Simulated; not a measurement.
# S2C2O6, PBE: a self-consistent calculation at fixed positions

Program: an electronic-structure code (development build), plane waves with its own PAW datasets. The cell is a known structure type with other elements put in, at an estimated volume. It was generated, and needn't be a real material.

## Input

Lengths are in Å, energies in eV and positions fractional. Keys for the starting density, mixing and convergence are left out.

```yaml
crystal:
  lattice:
    - [5.130951, 0.0, 0.0]
    - [-2.565476, 4.443536, 0.0]
    - [0.0, -2.962354, 5.520373]
  atoms:
    - { symbol: S, position: [0.0, 0.0, 0.0] }
    - { symbol: S, position: [0.5, 0.0, 0.5] }
    - { symbol: C, position: [0.25, 0.5, 0.75] }
    - { symbol: C, position: [0.75, 0.5, 0.25] }
    - { symbol: O, position: [0.5181, 0.5, 0.75] }
    - { symbol: O, position: [0.25, 0.7681, 0.75] }
    - { symbol: O, position: [0.9819, 0.2319, 0.75] }
    - { symbol: O, position: [0.4819, 0.5, 0.25] }
    - { symbol: O, position: [0.75, 0.2319, 0.25] }
    - { symbol: O, position: [0.0181, 0.7681, 0.25] }
kpoints:
  mp_grid: { grid: [4, 5, 3], shift: [0.5, 0.5, 0.0] }
magnetization:
  spin_polarized: false
scf:
  occupations: { method: gaussian, width: 0.1608 }
  lower_state_search: "off"
hamiltonian:
  pseudopotentials: { kind: paw }
  xc: pbe
basis:
  ecutwfc: 420
```

## Result

- Free energy: -5696.5259 eV per cell, -569.6526 eV per atom (its zero depends on the PAW datasets)
- Energy extrapolated to zero smearing: -5696.4857 eV per cell
- Valence electrons: 56
- k-points at the start of the run: 30
- Spin: not polarised

Electrons near each atom are the smooth valence density's integral over a sphere (radii in Å: S 1.32, C 1.06, O 0.95). The spheres may overlap, only waves up to 11 Å⁻¹ are summed, and the values aren't ionic charges.

| Atom | Electrons |
|---|---|
| S 1 | 4.71 |
| S 2 | 4.71 |
| C 3 | 4.99 |
| C 4 | 4.99 |
| O 5 | 5.68 |
| O 6 | 5.68 |
| O 7 | 5.68 |
| O 8 | 5.68 |
| O 9 | 5.68 |
| O 10 | 5.68 |

Long-wave Fourier components of the smooth valence density, as its integral over the cell times exp(-iG·r), in electrons:

| h k l | d, Å | Re | Im |
|---|---|---|---|
| 0 1 0 | 3.915 | -5.91 | 0.00 |
| 1 0 -1 | 3.915 | -5.91 | 0.00 |
| 1 -1 1 | 3.915 | -5.91 | 0.00 |
| 0 1 -2 | 3.029 | 15.7 | 0.00 |
| 1 0 1 | 3.029 | 15.7 | 0.00 |
| 1 -1 -1 | 3.029 | 15.7 | 0.00 |
| 0 0 2 | 2.760 | -24.2 | 0.00 |
| 1 1 -1 | 2.566 | -2.66 | 0.00 |
| 1 -2 1 | 2.566 | -2.66 | 0.00 |
| 2 -1 0 | 2.566 | -2.67 | 0.00 |
| 1 -2 0 | 2.326 | -15.7 | 0.00 |
| 1 1 0 | 2.326 | 15.7 | 0.00 |
| 1 1 -2 | 2.326 | -15.7 | 0.00 |
| 1 -2 2 | 2.326 | 15.7 | 0.00 |

This state isn't known to be the ground state.
